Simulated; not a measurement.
# O4F4In4, PBE: a self-consistent calculation at fixed positions

Program: an electronic-structure code (development build), plane waves with its own PAW datasets. The cell is a slab in vacuum. It was generated, and needn't be a real material.

## Input

Lengths are in Å, energies in eV and positions fractional. Keys for the starting density, mixing and convergence are left out.

```yaml
crystal:
  lattice:
    - [5.417346, 0.0, 0.0]
    - [2.131833, -5.718973, 0.0]
    - [0.0, 0.0, 17.516469]
  atoms:
    - { symbol: O, position: [0.364701, 0.900759, 0.221142] }
    - { symbol: O, position: [0.988688, 0.024474, 0.032485] }
    - { symbol: O, position: [0.914624, 0.887267, 0.240969] }
    - { symbol: O, position: [0.815053, 0.276539, 0.145398] }
    - { symbol: F, position: [0.438974, 0.172551, 0.09141] }
    - { symbol: F, position: [0.889482, 0.642409, 0.090599] }
    - { symbol: F, position: [0.380107, 0.644448, 0.077545] }
    - { symbol: F, position: [0.229634, 0.312291, 0.220765] }
    - { symbol: In, position: [0.642468, 0.336686, 0.036051] }
    - { symbol: In, position: [0.740816, 0.566007, 0.18922] }
    - { symbol: In, position: [0.154778, 0.010928, 0.120054] }
    - { symbol: In, position: [0.566259, 0.184934, 0.236805] }
kpoints:
  mp_grid: { grid: [4, 3, 1], shift: [0.5, 0.5, 0.0] }
magnetization:
  spin_polarized: false
scf:
  occupations: { method: fermi_dirac }
  lower_state_search: "off"
hamiltonian:
  pseudopotentials: { kind: paw }
  xc: pbe
basis:
  ecutwfc: 420
```

## Result

- Free energy: -27885.5272 eV per cell, -2323.7939 eV per atom (its zero depends on the PAW datasets)
- Energy extrapolated to zero smearing: -27885.4855 eV per cell
- Valence electrons: 104
- k-points at the start of the run: 6
- Spin: not polarised

Electrons near each atom are the smooth valence density's integral over a sphere (radii in Å: O 0.95, F 0.96, In 1.40). The spheres may overlap, only waves up to 11 Å⁻¹ are summed, and the values aren't ionic charges.

| Atom | Electrons |
|---|---|
| O 1 | 5.50 |
| O 2 | 5.69 |
| O 3 | 5.41 |
| O 4 | 5.86 |
| F 5 | 6.77 |
| F 6 | 6.68 |
| F 7 | 6.70 |
| F 8 | 6.84 |
| In 9 | 11.60 |
| In 10 | 11.78 |
| In 11 | 12.18 |
| In 12 | 12.04 |

Long-wave Fourier components of the smooth valence density, as its integral over the cell times exp(-iG·r), in electrons:

| h k l | d, Å | Re | Im |
|---|---|---|---|
| 0 0 1 | 17.517 | 57.5 | -71.4 |
| 0 0 2 | 8.758 | -13.2 | -58.7 |
| 0 0 3 | 5.839 | -20.0 | -9.36 |
| 0 1 0 | 5.719 | 5.80 | -16.0 |
| 0 1 1 | 5.437 | -9.35 | -14.4 |
| 0 1 -1 | 5.437 | 9.82 | -3.40 |
| 1 0 0 | 5.076 | -6.26 | 8.83 |
| 1 0 1 | 4.875 | 3.54 | 10.1 |
| 1 0 -1 | 4.875 | -6.15 | -0.17 |
| 0 1 2 | 4.788 | -10.6 | 0.55 |
| 0 1 -2 | 4.788 | 1.06 | 0.74 |
| 1 1 0 | 4.697 | 11.5 | -4.21 |
| 1 1 1 | 4.537 | 12.0 | -5.67 |
| 1 1 -1 | 4.537 | 17.5 | -7.17 |

This state isn't known to be the ground state.
